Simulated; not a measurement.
# Pd2Eu2Tl4, PBE: a self-consistent calculation at fixed positions

Program: an electronic-structure code (development build), plane waves with its own PAW datasets. The cell matches entry 7221480 of the Crystallography Open Database, at 0.991 times its volume per atom.

## Input

Lengths are in Å, energies in eV and positions fractional. Keys for the starting density, mixing and convergence are left out.

```yaml
crystal:
  lattice:
    - [4.460382, 0.0, 0.0]
    - [2.230191, -5.38049, 0.0]
    - [0.0, 0.0, -8.106822]
  atoms:
    - { symbol: Pd, position: [0.28306, 0.43388, 0.75] }
    - { symbol: Pd, position: [0.71694, 0.56612, 0.25] }
    - { symbol: Eu, position: [0.56698, 0.86604, 0.75] }
    - { symbol: Eu, position: [0.43302, 0.13396, 0.25] }
    - { symbol: Tl, position: [0.14403, 0.71194, 0.44878] }
    - { symbol: Tl, position: [0.85597, 0.28806, 0.94878] }
    - { symbol: Tl, position: [0.85597, 0.28806, 0.55122] }
    - { symbol: Tl, position: [0.14403, 0.71194, 0.05122] }
kpoints:
  mp_grid: { grid: [5, 4, 3], shift: [0.5, 0.5, 0.0] }
magnetization:
  spin_polarized: false
scf:
  occupations: { method: fermi_dirac }
  lower_state_search: "off"
hamiltonian:
  pseudopotentials: { kind: paw }
  xc: pbe
basis:
  ecutwfc: 420
```

## Result

- Free energy: -77245.2604 eV per cell, -9655.6575 eV per atom (its zero depends on the PAW datasets)
- Energy extrapolated to zero smearing: -77244.3381 eV per cell
- Valence electrons: 122
- k-points at the start of the run: 20
- Spin: not polarised

Electrons near each atom are the smooth valence density's integral over a sphere (radii in Å: Pd 1.40, Eu 1.40, Tl 1.40). The spheres may overlap, only waves up to 11 Å⁻¹ are summed, and the values aren't ionic charges.

| Atom | Electrons |
|---|---|
| Pd 1 | 17.31 |
| Pd 2 | 17.31 |
| Eu 3 | 14.70 |
| Eu 4 | 14.70 |
| Tl 5 | 11.38 |
| Tl 6 | 11.38 |
| Tl 7 | 11.38 |
| Tl 8 | 11.38 |

Long-wave Fourier components of the smooth valence density, as its integral over the cell times exp(-iG·r), in electrons:

| h k l | d, Å | Re | Im |
|---|---|---|---|
| 0 1 0 | 5.380 | -20.2 | 0.00 |
| 0 1 1 | 4.483 | 4.75 | 0.00 |
| 0 1 -1 | 4.483 | -4.75 | 0.00 |
| 1 0 0 | 4.120 | -5.44 | 0.00 |
| 1 1 0 | 4.120 | -5.44 | 0.00 |
| 0 0 2 | 4.053 | -23.4 | 0.00 |
| 1 0 1 | 3.673 | 8.75 | 0.00 |
| 1 0 -1 | 3.673 | -8.75 | 0.00 |
| 1 1 1 | 3.673 | -8.74 | 0.00 |
| 1 1 -1 | 3.673 | 8.74 | 0.00 |
| 0 1 2 | 3.237 | 3.34 | 0.00 |
| 0 1 -2 | 3.237 | 3.34 | 0.00 |
| 1 0 2 | 2.890 | 34.8 | 0.00 |
| 1 0 -2 | 2.890 | 34.8 | 0.00 |

This state isn't known to be the ground state.
